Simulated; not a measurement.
# Br2, a composed functional: a self-consistent calculation at fixed positions

Program: an electronic-structure code (development build), plane waves with its own PAW datasets. The cell is a known structure type with other elements put in, then strained and with its atoms displaced. It was generated, and needn't be a real material.

## Input

Lengths are in Å, energies in eV and positions fractional. Keys for the starting density, mixing and convergence are left out.

```yaml
crystal:
  lattice:
    - [0.063861, 3.160224, 3.163699]
    - [3.095092, 0.032207, 3.195353]
    - [3.126157, 3.222943, 0.001142]
  atoms:
    - { symbol: Br, position: [0.507009, 0.467092, 0.573319] }
    - { symbol: Br, position: [0.978204, 0.062505, 0.881948] }
kpoints:
  mp_grid: { grid: [5, 5, 5], shift: [0.0, 0.5, 0.5] }
magnetization:
  spin_polarized: false
scf:
  occupations: { method: fermi_dirac }
  lower_state_search: "off"
hamiltonian:
  pseudopotentials: { kind: paw }
  xc: { exchange: rpbe, correlation: lyp }
basis:
  ecutwfc: 420
```

## Result

- Free energy: -5577.4094 eV per cell, -2788.7047 eV per atom (its zero depends on the PAW datasets)
- Energy extrapolated to zero smearing: -5577.3694 eV per cell
- Valence electrons: 14
- k-points at the start of the run: 63
- Spin: not polarised

Electrons near each atom are the smooth valence density's integral over a sphere (radii in Å: Br 1.40). The spheres may overlap, only waves up to 11 Å⁻¹ are summed, and the values aren't ionic charges.

| Atom | Electrons |
|---|---|
| Br 1 | 5.93 |
| Br 2 | 5.93 |

Long-wave Fourier components of the smooth valence density, as its integral over the cell times exp(-iG·r), in electrons:

| h k l | d, Å | Re | Im |
|---|---|---|---|
| 1 1 1 | 3.668 | -0.28 | 2.92 |
| 0 0 1 | 3.665 | -0.60 | 4.21 |
| 0 1 0 | 3.616 | -0.21 | -2.22 |
| 1 0 0 | 3.568 | -0.03 | 0.71 |
| 1 1 0 | 3.179 | 5.90 | -0.28 |
| 1 0 1 | 3.174 | 4.84 | 0.92 |
| 0 1 1 | 3.078 | 5.51 | 0.26 |
| 0 1 -1 | 2.257 | 1.56 | -0.37 |
| 1 1 2 | 2.244 | 1.31 | 0.31 |
| 2 1 1 | 2.235 | 2.35 | 0.33 |
| 1 2 1 | 2.223 | 2.37 | 0.00 |
| 1 0 -1 | 2.199 | 1.96 | -0.18 |
| 1 -1 0 | 2.177 | 2.33 | 0.33 |
| 1 0 2 | 1.929 | -0.43 | 1.26 |

This state isn't known to be the ground state.
